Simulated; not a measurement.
# Cs2Gd2Hg2Se6, PBE: a self-consistent calculation at fixed positions

Program: an electronic-structure code (development build), plane waves with its own PAW datasets. The cell is a slab in vacuum. It was generated, and needn't be a real material.

## Input

Lengths are in Å, energies in eV and positions fractional. Keys for the starting density, mixing and convergence are left out.

```yaml
crystal:
  lattice:
    - [11.144083, 0.0, 0.0]
    - [-0.307878, -8.293839, 0.0]
    - [0.0, 0.0, 13.393757]
  atoms:
    - { symbol: Cs, position: [0.7715, 0.537094, 0.084066] }
    - { symbol: Cs, position: [0.267146, 0.605099, 0.237616] }
    - { symbol: Gd, position: [0.019091, 0.107367, 0.171717] }
    - { symbol: Gd, position: [0.515159, 0.1017, 0.158425] }
    - { symbol: Hg, position: [0.785521, 0.233947, 0.297325] }
    - { symbol: Hg, position: [0.272461, 0.921691, 0.020977] }
    - { symbol: Se, position: [0.977664, 0.388183, 0.26295] }
    - { symbol: Se, position: [0.466774, 0.800765, 0.017839] }
    - { symbol: Se, position: [0.061098, 0.77224, 0.045228] }
    - { symbol: Se, position: [0.56915, 0.397576, 0.285096] }
    - { symbol: Se, position: [0.758737, 0.988178, 0.183155] }
    - { symbol: Se, position: [0.287287, 0.203558, 0.138961] }
kpoints:
  mp_grid: { grid: [2, 2, 1], shift: [0.5, 0.0, 0.0] }
magnetization:
  spin_polarized: false
scf:
  occupations: { method: fermi_dirac }
  lower_state_search: "off"
hamiltonian:
  pseudopotentials: { kind: paw }
  xc: pbe
basis:
  ecutwfc: 420
```

## Result

- Free energy: -90442.1846 eV per cell, -7536.8487 eV per atom (its zero depends on the PAW datasets)
- Energy extrapolated to zero smearing: -90441.2784 eV per cell
- Valence electrons: 190
- k-points at the start of the run: 2
- Spin: not polarised

Electrons near each atom are the smooth valence density's integral over a sphere (radii in Å: Cs 1.40, Gd 1.40, Hg 1.40, Se 1.40). The spheres may overlap, only waves up to 11 Å⁻¹ are summed, and the values aren't ionic charges.

| Atom | Electrons |
|---|---|
| Cs 1 | 6.68 |
| Cs 2 | 6.68 |
| Gd 3 | 15.77 |
| Gd 4 | 15.76 |
| Hg 5 | 18.62 |
| Hg 6 | 18.61 |
| Se 7 | 15.07 |
| Se 8 | 14.96 |
| Se 9 | 14.86 |
| Se 10 | 14.84 |
| Se 11 | 15.01 |
| Se 12 | 15.00 |

Long-wave Fourier components of the smooth valence density, as its integral over the cell times exp(-iG·r), in electrons:

| h k l | d, Å | Re | Im |
|---|---|---|---|
| 0 0 1 | 13.394 | 81.5 | -127 |
| 1 0 0 | 11.136 | -0.61 | -0.67 |
| 1 0 1 | 8.563 | 14.4 | -37.5 |
| 1 0 -1 | 8.563 | -25.5 | -25.8 |
| 0 1 0 | 8.294 | 33.4 | -26.1 |
| 0 1 1 | 7.051 | -9.45 | 17.3 |
| 0 1 -1 | 7.051 | 91.1 | 39.4 |
| 1 -1 0 | 6.773 | -32.4 | -9.10 |
| 0 0 2 | 6.697 | -29.6 | -57.2 |
| 1 1 0 | 6.537 | 20.7 | -16.8 |
| 1 -1 1 | 6.044 | -2.11 | -3.12 |
| 1 -1 -1 | 6.044 | -14.8 | -34.7 |
| 1 1 1 | 5.874 | -5.11 | -31.7 |
| 1 1 -1 | 5.874 | -11.2 | -1.31 |

This state isn't known to be the ground state.
